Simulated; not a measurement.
# Ga4O12La4, r2SCAN: a self-consistent calculation at fixed positions

Program: an electronic-structure code (development build), plane waves with its own PAW datasets. The cell is disordered. It was generated, and needn't be a real material.

## Input

Lengths are in Å, energies in eV and positions fractional. Keys for the starting density, mixing and convergence are left out.

```yaml
crystal:
  lattice:
    - [5.751346, 0.471485, 0.844202]
    - [0.787807, 6.422798, -0.905512]
    - [-0.627945, 1.472356, 6.499783]
  atoms:
    - { symbol: Ga, position: [0.320896, 0.842837, 0.740817] }
    - { symbol: Ga, position: [0.516467, 0.864097, 0.306715] }
    - { symbol: Ga, position: [0.557492, 0.586903, 0.548798] }
    - { symbol: Ga, position: [0.302539, 0.34082, 0.06531] }
    - { symbol: O, position: [0.09588, 0.567296, 0.690214] }
    - { symbol: O, position: [0.87782, 0.44908, 0.651675] }
    - { symbol: O, position: [0.483491, 0.574096, 0.010252] }
    - { symbol: O, position: [0.508669, 0.299159, 0.601528] }
    - { symbol: O, position: [0.07266, 0.079207, 0.823021] }
    - { symbol: O, position: [0.321629, 0.074844, 0.92912] }
    - { symbol: O, position: [0.223452, 0.701016, 0.510585] }
    - { symbol: O, position: [0.607749, 0.142923, 0.384512] }
    - { symbol: O, position: [0.727803, 0.270324, 0.735766] }
    - { symbol: O, position: [0.686069, 0.839731, 0.038433] }
    - { symbol: O, position: [0.744662, 0.32257, 0.457282] }
    - { symbol: O, position: [0.360573, 0.499001, 0.328205] }
    - { symbol: La, position: [0.795725, 0.894881, 0.661689] }
    - { symbol: La, position: [0.104538, 0.787642, 0.133763] }
    - { symbol: La, position: [0.822317, 0.28989, 0.08545] }
    - { symbol: La, position: [0.175274, 0.191693, 0.464498] }
kpoints:
  mp_grid: { grid: [3, 3, 3], shift: [0.5, 0.0, 0.5] }
magnetization:
  spin_polarized: false
scf:
  occupations: { method: fermi_dirac }
  lower_state_search: "off"
hamiltonian:
  pseudopotentials: { kind: paw }
  xc: r2scan
basis:
  ecutwfc: 500
```

## Result

- Free energy: -47019.7255 eV per cell, -2350.9863 eV per atom (its zero depends on the PAW datasets)
- Energy extrapolated to zero smearing: -47019.5965 eV per cell
- Valence electrons: 168
- k-points at the start of the run: 14
- Spin: not polarised

Electrons near each atom are the smooth valence density's integral over a sphere (radii in Å: Ga 1.40, O 0.95, La 1.40). The spheres may overlap, only waves up to 11 Å⁻¹ are summed, and the values aren't ionic charges.

| Atom | Electrons |
|---|---|
| Ga 1 | 12.65 |
| Ga 2 | 12.44 |
| Ga 3 | 13.00 |
| Ga 4 | 12.41 |
| O 5 | 5.57 |
| O 6 | 5.65 |
| O 7 | 5.60 |
| O 8 | 5.72 |
| O 9 | 5.72 |
| O 10 | 5.63 |
| O 11 | 5.69 |
| O 12 | 5.70 |
| O 13 | 5.69 |
| O 14 | 5.61 |
| O 15 | 5.76 |
| O 16 | 5.68 |
| La 17 | 8.32 |
| La 18 | 8.29 |
| La 19 | 8.28 |
| La 20 | 8.40 |

Long-wave Fourier components of the smooth valence density, as the integral over the cell of the density times exp(-iG·r), in electrons:

| h k l | d, Å | Re | Im |
|---|---|---|---|
| 0 0 1 | 6.668 | -14.5 | 8.72 |
| 0 1 0 | 6.418 | -3.83 | -0.10 |
| 1 0 0 | 5.730 | -25.5 | -10.4 |
| 0 1 1 | 4.768 | 6.45 | -2.21 |
| 1 1 0 | 4.701 | 14.2 | -9.83 |
| 0 1 -1 | 4.492 | 11.5 | -4.87 |
| 1 0 1 | 4.467 | 8.44 | 1.39 |
| 1 0 -1 | 4.234 | 10.5 | -23.3 |
| 1 1 1 | 4.013 | 1.05 | 14.4 |
| 1 -1 0 | 3.946 | -5.08 | 7.52 |
| 1 1 -1 | 3.692 | -21.3 | -5.54 |
| 1 -1 1 | 3.397 | 26.5 | -4.83 |
| 1 -1 -1 | 3.395 | -0.63 | 6.92 |
| 0 0 2 | 3.334 | 8.93 | -16.2 |

This state isn't known to be the ground state.
